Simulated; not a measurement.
# Mo2K2, r2SCAN: a self-consistent calculation at fixed positions

Program: an electronic-structure code (development build), plane waves with its own PAW datasets. The cell is a known structure type with other elements put in, then strained and with its atoms displaced. It was generated, and needn't be a real material.

## Input

Lengths are in Å, energies in eV and positions fractional. Keys for the starting density, mixing and convergence are left out.

```yaml
crystal:
  lattice:
    - [2.294483, 3.634152, -0.0855]
    - [-2.509413, 3.758242, 0.041652]
    - [-0.193555, -0.038536, 6.637367]
  atoms:
    - { symbol: Mo, position: [0.318686, 0.314664, 0.223843] }
    - { symbol: Mo, position: [0.68919, 0.668926, 0.755309] }
    - { symbol: K, position: [0.017181, 0.008228, 0.9857] }
    - { symbol: K, position: [0.029611, 0.038007, 0.521049] }
kpoints:
  mp_grid: { grid: [5, 4, 3], shift: [0.0, 0.5, 0.5] }
magnetization:
  spin_polarized: false
scf:
  occupations: { method: fermi_dirac }
  lower_state_search: "off"
hamiltonian:
  pseudopotentials: { kind: paw }
  xc: r2scan
basis:
  ecutwfc: 500
```

## Result

- Free energy: -13005.1911 eV per cell, -3251.2978 eV per atom (its zero depends on the PAW datasets)
- Energy extrapolated to zero smearing: -13004.9837 eV per cell
- Valence electrons: 46
- k-points at the start of the run: 30
- Spin: not polarised

Electrons near each atom are the smooth valence density's integral over a sphere (radii in Å: Mo 1.40, K 1.40). The spheres may overlap, only waves up to 11 Å⁻¹ are summed, and the values aren't ionic charges.

| Atom | Electrons |
|---|---|
| Mo 1 | 12.23 |
| Mo 2 | 12.29 |
| K 3 | 8.08 |
| K 4 | 8.02 |

Long-wave Fourier components of the smooth valence density, as its integral over the cell times exp(-iG·r), in electrons:

| h k l | d, Å | Re | Im |
|---|---|---|---|
| 0 0 1 | 6.630 | 2.48 | 1.87 |
| 0 1 0 | 4.126 | 3.51 | -2.26 |
| 1 0 0 | 3.922 | 4.38 | -1.60 |
| 1 1 0 | 3.692 | -0.92 | -3.70 |
| 0 1 1 | 3.568 | -16.3 | 0.33 |
| 1 0 -1 | 3.457 | 15.1 | -2.17 |
| 0 1 -1 | 3.441 | 14.7 | -0.41 |
| 0 0 2 | 3.315 | -5.75 | -2.57 |
| 1 0 1 | 3.299 | -15.7 | 0.92 |
| 1 1 -1 | 3.245 | -13.4 | 0.76 |
| 1 1 1 | 3.207 | 11.9 | 3.43 |
| 0 1 2 | 2.637 | 11.5 | -0.92 |
| 1 0 -2 | 2.601 | 15.9 | -2.06 |
| 0 1 -2 | 2.534 | 16.1 | -1.49 |

This state isn't known to be the ground state.
